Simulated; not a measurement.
# NbInF6, r2SCAN: a self-consistent calculation at fixed positions

Program: an electronic-structure code (development build), plane waves with its own PAW datasets. The cell is a known structure type with other elements put in, at an estimated volume. It was generated, and needn't be a real material.

## Input

Lengths are in Å, energies in eV and positions fractional. Keys for the starting density, mixing and convergence are left out.

```yaml
crystal:
  lattice:
    - [0.0, 5.794752, 0.0]
    - [5.794752, 0.0, 0.0]
    - [2.897376, 2.897376, -4.420693]
  atoms:
    - { symbol: Nb, position: [0.0, 0.0, 0.0] }
    - { symbol: In, position: [0.5, 0.5, 0.0] }
    - { symbol: F, position: [0.244, 0.244, 0.0] }
    - { symbol: F, position: [0.244, 0.756, 0.0] }
    - { symbol: F, position: [0.756, 0.756, 0.0] }
    - { symbol: F, position: [0.756, 0.244, 0.0] }
    - { symbol: F, position: [0.216, 0.216, 0.568] }
    - { symbol: F, position: [0.784, 0.784, 0.432] }
kpoints:
  mp_grid: { grid: [4, 4, 4], shift: [0.0, 0.0, 0.0] }
magnetization:
  spin_polarized: false
scf:
  occupations: { method: fermi_dirac }
  lower_state_search: "off"
hamiltonian:
  pseudopotentials: { kind: paw }
  xc: r2scan
basis:
  ecutwfc: 500
```

## Result

- Free energy: -15038.2334 eV per cell, -1879.7792 eV per atom (its zero depends on the PAW datasets)
- Energy extrapolated to zero smearing: -15038.0914 eV per cell
- Valence electrons: 68
- k-points at the start of the run: 13
- Spin: not polarised

Electrons near each atom are the smooth valence density's integral over a sphere (radii in Å: Nb 1.40, In 1.40, F 0.96). The spheres may overlap, only waves up to 11 Å⁻¹ are summed, and the values aren't ionic charges.

| Atom | Electrons |
|---|---|
| Nb 1 | 11.87 |
| In 2 | 11.49 |
| F 3 | 6.78 |
| F 4 | 6.78 |
| F 5 | 6.78 |
| F 6 | 6.78 |
| F 7 | 6.76 |
| F 8 | 6.76 |

Long-wave Fourier components of the smooth valence density, as its integral over the cell times exp(-iG·r), in electrons:

| h k l | d, Å | Re | Im |
|---|---|---|---|
| 0 1 0 | 4.847 | 3.10 | 0.00 |
| 0 1 1 | 4.847 | 3.10 | 0.00 |
| 1 0 0 | 4.847 | 3.10 | 0.00 |
| 1 0 1 | 4.847 | 3.10 | 0.00 |
| 0 0 1 | 4.421 | 32.4 | 0.00 |
| 1 1 1 | 4.098 | 30.2 | 0.00 |
| 1 -1 0 | 4.098 | 30.2 | 0.00 |
| 1 1 0 | 3.005 | 4.19 | 0.00 |
| 1 1 2 | 3.005 | 4.19 | 0.00 |
| 1 -1 1 | 3.005 | 4.19 | 0.00 |
| 1 -1 -1 | 3.005 | 4.19 | 0.00 |
| 0 2 1 | 2.897 | 2.91 | 0.00 |
| 2 0 1 | 2.897 | 2.91 | 0.00 |
| 0 1 -1 | 2.627 | -6.28 | 0.00 |

This state isn't known to be the ground state.
